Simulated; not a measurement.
# Pt4Gd4, a composed functional: a self-consistent calculation at fixed positions

Program: an electronic-structure code (development build), plane waves with its own PAW datasets. The cell is a slab in vacuum. It was generated, and needn't be a real material.

## Input

Lengths are in Å, energies in eV and positions fractional. Keys for the starting density, mixing and convergence are left out.

```yaml
crystal:
  lattice:
    - [4.999805, 0.0, 0.0]
    - [-0.027004, -3.501921, 0.0]
    - [0.0, 0.0, 21.23636]
  atoms:
    - { symbol: Pt, position: [0.290254, 0.472502, 0.05758] }
    - { symbol: Pt, position: [0.772156, 0.498311, 0.173075] }
    - { symbol: Pt, position: [0.246955, 0.544716, 0.28886] }
    - { symbol: Pt, position: [0.742503, 0.549305, 0.402098] }
    - { symbol: Gd, position: [0.760996, 0.02053, 0.05505] }
    - { symbol: Gd, position: [0.251168, 0.012957, 0.175297] }
    - { symbol: Gd, position: [0.763414, 0.035389, 0.290978] }
    - { symbol: Gd, position: [0.250423, 0.016388, 0.409959] }
kpoints:
  mp_grid: { grid: [4, 5, 1], shift: [0.0, 0.0, 0.0] }
magnetization:
  spin_polarized: false
scf:
  occupations: { method: fermi_dirac }
  lower_state_search: "off"
hamiltonian:
  pseudopotentials: { kind: paw }
  xc:
    exchange: { pbe: { weight: 1.0, kappa: 0.597, mu: 0.1988 } }
    correlation: { pbe: { weight: 1.0, beta: 0.0344 } }
basis:
  ecutwfc: 420
```

## Result

- Free energy: -87309.4406 eV per cell, -10913.6801 eV per atom (its zero depends on the PAW datasets)
- Energy extrapolated to zero smearing: -87307.7145 eV per cell
- Valence electrons: 144
- k-points at the start of the run: 11
- Spin: not polarised

Electrons near each atom are the smooth valence density's integral over a sphere (radii in Å: Pt 1.40, Gd 1.40). The spheres may overlap, only waves up to 11 Å⁻¹ are summed, and the values aren't ionic charges.

| Atom | Electrons |
|---|---|
| Pt 1 | 16.90 |
| Pt 2 | 16.96 |
| Pt 3 | 16.97 |
| Pt 4 | 16.92 |
| Gd 5 | 15.88 |
| Gd 6 | 15.94 |
| Gd 7 | 15.95 |
| Gd 8 | 15.86 |

Long-wave Fourier components of the smooth valence density, as the integral over the cell of the density times exp(-iG·r), in electrons:

| h k l | d, Å | Re | Im |
|---|---|---|---|
| 0 0 1 | 21.236 | 11.3 | -98.2 |
| 0 0 2 | 10.618 | -10.9 | -2.07 |
| 0 0 3 | 7.079 | 12.3 | -31.8 |
| 0 0 4 | 5.309 | -10.5 | -5.69 |
| 1 0 0 | 5.000 | -0.05 | 0.24 |
| 1 0 1 | 4.867 | -1.11 | -1.93 |
| 1 0 -1 | 4.867 | -1.77 | 1.61 |
| 1 0 2 | 4.523 | -5.52 | 0.13 |
| 1 0 -2 | 4.523 | -3.63 | -0.35 |
| 0 0 5 | 4.247 | 14.0 | -20.4 |
| 1 0 3 | 4.084 | -1.08 | 5.78 |
| 1 0 -3 | 4.084 | -3.30 | -2.45 |
| 1 0 4 | 3.640 | 1.16 | -0.56 |
| 1 0 -4 | 3.640 | -0.54 | -5.44 |

This state isn't known to be the ground state. Spin polarisation was switched off, and a magnetic state may lie much lower.
